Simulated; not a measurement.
# Ba2CaMoO6, r2SCAN: a self-consistent calculation at fixed positions

Program: an electronic-structure code (development build), plane waves with its own PAW datasets. The cell is strained, with displaced atoms. It was generated, and needn't be a real material.

## Input

Lengths are in Å, energies in eV and positions fractional. Keys for the starting density, mixing and convergence are left out.

```yaml
crystal:
  lattice:
    - [-0.001345, 4.327335, 4.311756]
    - [4.313012, 0.026808, 4.283603]
    - [4.313743, 4.299913, 0.026077]
  atoms:
    - { symbol: Ba, position: [0.228027, 0.251849, 0.249397] }
    - { symbol: Ba, position: [0.76349, 0.736969, 0.741538] }
    - { symbol: Ca, position: [0.003631, 0.006396, 0.988807] }
    - { symbol: Mo, position: [0.486738, 0.513802, 0.502221] }
    - { symbol: O, position: [0.729054, 0.277988, 0.256859] }
    - { symbol: O, position: [0.276335, 0.711863, 0.269168] }
    - { symbol: O, position: [0.274302, 0.723286, 0.732884] }
    - { symbol: O, position: [0.719209, 0.280272, 0.732061] }
    - { symbol: O, position: [0.280853, 0.251764, 0.745849] }
    - { symbol: O, position: [0.713322, 0.745201, 0.272014] }
kpoints:
  mp_grid: { grid: [4, 4, 4], shift: [0.0, 0.5, 0.5] }
magnetization:
  spin_polarized: false
scf:
  occupations: { method: fermi_dirac, width: 0.1128 }
  lower_state_search: "off"
hamiltonian:
  pseudopotentials: { kind: paw }
  xc: r2scan
basis:
  ecutwfc: 500
```

## Result

- Free energy: -22142.9337 eV per cell, -2214.2934 eV per atom (its zero depends on the PAW datasets)
- Energy extrapolated to zero smearing: -22142.9337 eV per cell
- Valence electrons: 80
- k-points at the start of the run: 32
- Spin: not polarised

Electrons near each atom are the smooth valence density's integral over a sphere (radii in Å: Ba 1.40, Ca 1.40, Mo 1.40, O 0.95). The spheres may overlap, only waves up to 11 Å⁻¹ are summed, and the values aren't ionic charges.

| Atom | Electrons |
|---|---|
| Ba 1 | 7.30 |
| Ba 2 | 7.30 |
| Ca 3 | 8.66 |
| Mo 4 | 13.25 |
| O 5 | 5.65 |
| O 6 | 5.71 |
| O 7 | 5.72 |
| O 8 | 5.68 |
| O 9 | 5.69 |
| O 10 | 5.69 |

Long-wave Fourier components of the smooth valence density, as its integral over the cell times exp(-iG·r), in electrons:

| h k l | d, Å | Re | Im |
|---|---|---|---|
| 1 0 0 | 4.987 | -7.38 | -0.98 |
| 1 1 1 | 4.985 | -7.16 | 0.14 |
| 0 0 1 | 4.944 | -6.26 | 0.68 |
| 0 1 0 | 4.943 | -7.95 | 0.40 |
| 0 1 1 | 4.314 | 16.8 | -2.07 |
| 1 0 1 | 4.300 | 17.0 | 0.13 |
| 1 1 0 | 4.284 | 16.8 | -1.21 |
| 2 1 1 | 3.054 | 11.8 | 0.93 |
| 1 -1 0 | 3.046 | 11.8 | 1.55 |
| 1 1 2 | 3.045 | 11.3 | -0.47 |
| 1 0 -1 | 3.041 | 11.5 | 0.08 |
| 1 2 1 | 3.039 | 11.3 | 0.49 |
| 0 1 -1 | 3.016 | 11.3 | -2.31 |
| 1 -1 -1 | 2.603 | -3.50 | -1.69 |

This state isn't known to be the ground state.
